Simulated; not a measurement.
# Ga4Ag4, a composed functional: a self-consistent calculation at fixed positions

Program: an electronic-structure code (development build), plane waves with its own PAW datasets. The cell is a slab in vacuum. It was generated, and needn't be a real material.

## Input

Lengths are in Å, energies in eV and positions fractional. Keys for the starting density, mixing and convergence are left out.

```yaml
crystal:
  lattice:
    - [3.154587, 0.0, 0.0]
    - [0.087969, 4.285636, 0.0]
    - [0.0, 0.0, 16.270981]
  atoms:
    - { symbol: Ga, position: [0.484123, 0.265025, 0.074648] }
    - { symbol: Ga, position: [0.502714, 0.725641, 0.205564] }
    - { symbol: Ga, position: [0.528283, 0.226161, 0.336011] }
    - { symbol: Ga, position: [0.64298, 0.786513, 0.472059] }
    - { symbol: Ag, position: [0.042336, 0.783346, 0.060046] }
    - { symbol: Ag, position: [0.999189, 0.224084, 0.19181] }
    - { symbol: Ag, position: [0.056982, 0.783273, 0.329423] }
    - { symbol: Ag, position: [0.128389, 0.316174, 0.465838] }
kpoints:
  mp_grid: { grid: [6, 4, 1], shift: [0.5, 0.0, 0.0] }
magnetization:
  spin_polarized: false
scf:
  occupations: { method: fermi_dirac }
  lower_state_search: "off"
hamiltonian:
  pseudopotentials: { kind: paw }
  xc: { exchange: { pbe: 0.16, slater: 0.84 }, correlation: pbe }
basis:
  ecutwfc: 420
```

## Result

- Free energy: -44498.2823 eV per cell, -5562.2853 eV per atom (its zero depends on the PAW datasets)
- Energy extrapolated to zero smearing: -44498.2479 eV per cell
- Valence electrons: 128
- k-points at the start of the run: 12
- Spin: not polarised

Electrons near each atom are the smooth valence density's integral over a sphere (radii in Å: Ga 1.40, Ag 1.40). The spheres may overlap, only waves up to 11 Å⁻¹ are summed, and the values aren't ionic charges.

| Atom | Electrons |
|---|---|
| Ga 1 | 12.22 |
| Ga 2 | 12.26 |
| Ga 3 | 12.29 |
| Ga 4 | 12.03 |
| Ag 5 | 18.13 |
| Ag 6 | 18.40 |
| Ag 7 | 18.40 |
| Ag 8 | 18.21 |

Long-wave Fourier components of the smooth valence density, as its integral over the cell times exp(-iG·r), in electrons:

| h k l | d, Å | Re | Im |
|---|---|---|---|
| 0 0 1 | 16.271 | -7.38 | -76.0 |
| 0 0 2 | 8.136 | 8.87 | -3.05 |
| 0 0 3 | 5.424 | -9.49 | -26.1 |
| 0 1 0 | 4.286 | 4.03 | 0.59 |
| 0 1 1 | 4.144 | 3.50 | -1.00 |
| 0 1 -1 | 4.144 | 4.09 | 8.35 |
| 0 0 4 | 4.068 | 9.68 | -4.84 |
| 0 1 2 | 3.792 | -7.91 | 0.90 |
| 0 1 -2 | 3.792 | -0.74 | 0.57 |
| 0 1 3 | 3.363 | 5.07 | 15.2 |
| 0 1 -3 | 3.363 | 8.81 | 13.8 |
| 0 0 5 | 3.254 | -13.1 | -17.5 |
| 1 0 0 | 3.154 | 13.2 | -9.21 |
| 1 0 1 | 3.096 | -3.47 | -7.87 |

This state isn't known to be the ground state.
